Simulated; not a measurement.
# Gd3Eu, PBE: a self-consistent calculation at fixed positions

Program: an electronic-structure code (development build), plane waves with its own PAW datasets. The cell is a known structure type with other elements put in, at an estimated volume. It was generated, and needn't be a real material.

## Input

Lengths are in Å, energies in eV and positions fractional. Keys for the starting density, mixing and convergence are left out.

```yaml
crystal:
  lattice:
    - [5.068276, 0.0, 0.0]
    - [0.0, 5.068276, 0.0]
    - [0.0, 0.0, 5.068276]
  atoms:
    - { symbol: Gd, position: [0.0, 0.5, 0.5] }
    - { symbol: Gd, position: [0.5, 0.0, 0.5] }
    - { symbol: Gd, position: [0.5, 0.5, 0.0] }
    - { symbol: Eu, position: [0.0, 0.0, 0.0] }
kpoints:
  mp_grid: { grid: [4, 4, 4], shift: [0.5, 0.5, 0.5] }
magnetization:
  spin_polarized: false
scf:
  occupations: { method: fermi_dirac, width: 0.0943 }
  lower_state_search: "off"
hamiltonian:
  pseudopotentials: { kind: paw }
  xc: pbe
basis:
  ecutwfc: 420
```

## Result

- Free energy: -36735.4566 eV per cell, -9183.8641 eV per atom (its zero depends on the PAW datasets)
- Energy extrapolated to zero smearing: -36733.9638 eV per cell
- Valence electrons: 71
- k-points at the start of the run: 4
- Spin: not polarised

Electrons near each atom are the smooth valence density's integral over a sphere (radii in Å: Gd 1.40, Eu 1.40). The spheres may overlap, only waves up to 11 Å⁻¹ are summed, and the values aren't ionic charges.

| Atom | Electrons |
|---|---|
| Gd 1 | 15.88 |
| Gd 2 | 15.88 |
| Gd 3 | 15.88 |
| Eu 4 | 14.80 |

Long-wave Fourier components of the smooth valence density, as its integral over the cell times exp(-iG·r), in electrons:

| h k l | d, Å | Re | Im |
|---|---|---|---|
| 0 0 1 | 5.068 | -0.99 | 0.00 |
| 0 1 0 | 5.068 | -0.99 | 0.00 |
| 1 0 0 | 5.068 | -0.99 | 0.00 |
| 0 1 1 | 3.584 | -0.96 | 0.00 |
| 0 1 -1 | 3.584 | -0.96 | 0.00 |
| 1 0 1 | 3.584 | -0.96 | 0.00 |
| 1 0 -1 | 3.584 | -0.96 | 0.00 |
| 1 1 0 | 3.584 | -0.96 | 0.00 |
| 1 -1 0 | 3.584 | -0.96 | 0.00 |
| 1 1 1 | 2.926 | 40.2 | 0.00 |
| 1 1 -1 | 2.926 | 40.2 | 0.00 |
| 1 -1 1 | 2.926 | 40.2 | 0.00 |
| 1 -1 -1 | 2.926 | 40.2 | 0.00 |
| 0 0 2 | 2.534 | 35.2 | 0.00 |

This state isn't known to be the ground state.
